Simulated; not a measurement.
# O2Ag4, PBE: a self-consistent calculation at fixed positions

Program: an electronic-structure code (development build), plane waves with its own PAW datasets. The cell matches entry 4318188 of the Crystallography Open Database, at 1.050 times its volume per atom.

## Input

Lengths are in Å, energies in eV and positions fractional. Keys for the starting density, mixing and convergence are left out.

```yaml
crystal:
  lattice:
    - [4.808772, 0.0, 0.0]
    - [0.0, 4.808772, 0.0]
    - [0.0, 0.0, 4.808772]
  atoms:
    - { symbol: O, position: [0.0, 0.0, 0.0], spin: 0.1667 }
    - { symbol: O, position: [0.5, 0.5, 0.5], spin: 0.1667 }
    - { symbol: Ag, position: [0.25, 0.25, 0.25], spin: 0.1667 }
    - { symbol: Ag, position: [0.75, 0.75, 0.25], spin: 0.1667 }
    - { symbol: Ag, position: [0.25, 0.75, 0.75], spin: 0.1667 }
    - { symbol: Ag, position: [0.75, 0.25, 0.75], spin: 0.1667 }
kpoints:
  mp_grid: { grid: [4, 4, 4], shift: [0.0, 0.0, 0.0] }
magnetization:
  spin_polarized: true
scf:
  occupations: { method: fermi_dirac, width: 0.023 }
hamiltonian:
  pseudopotentials: { kind: paw }
  xc: pbe
basis:
  ecutwfc: 420
total_charge: 1.0
```

## Result

- Free energy: -31502.2645 eV per cell, -5250.3774 eV per atom (its zero depends on the PAW datasets)
- Energy extrapolated to zero smearing: -31502.2629 eV per cell
- Valence electrons: 87
- k-points at the start of the run: 10
- Spin: collinear, with every site's spin moment under 0.01 μB

Electrons near each atom are the smooth valence density's integral over a sphere (radii in Å: O 0.95, Ag 1.40). The spheres may overlap, only waves up to 11 Å⁻¹ are summed, and the values aren't ionic charges.

| Atom | Electrons |
|---|---|
| O 1 | 5.57 |
| O 2 | 5.57 |
| Ag 3 | 17.93 |
| Ag 4 | 17.93 |
| Ag 5 | 17.93 |
| Ag 6 | 17.93 |

Long-wave Fourier components of the smooth valence density, as its integral over the cell times exp(-iG·r), in electrons:

| h k l | d, Å | Re | Im |
|---|---|---|---|
| 0 1 1 | 3.400 | 9.39 | 0.00 |
| 0 1 -1 | 3.400 | 9.39 | 0.00 |
| 1 0 1 | 3.400 | 9.39 | 0.00 |
| 1 0 -1 | 3.400 | 9.39 | 0.00 |
| 1 1 0 | 3.400 | 9.39 | 0.00 |
| 1 -1 0 | 3.400 | 9.39 | 0.00 |
| 1 1 1 | 2.776 | 0.00 | 47.5 |
| 1 1 -1 | 2.776 | 0.00 | -47.5 |
| 1 -1 1 | 2.776 | 0.00 | -47.5 |
| 1 -1 -1 | 2.776 | 0.00 | 47.5 |
| 0 0 2 | 2.404 | -34.4 | 0.00 |
| 0 2 0 | 2.404 | -34.4 | 0.00 |
| 2 0 0 | 2.404 | -34.4 | 0.00 |
| 1 1 2 | 1.963 | 5.79 | 0.00 |

This state isn't known to be the ground state.
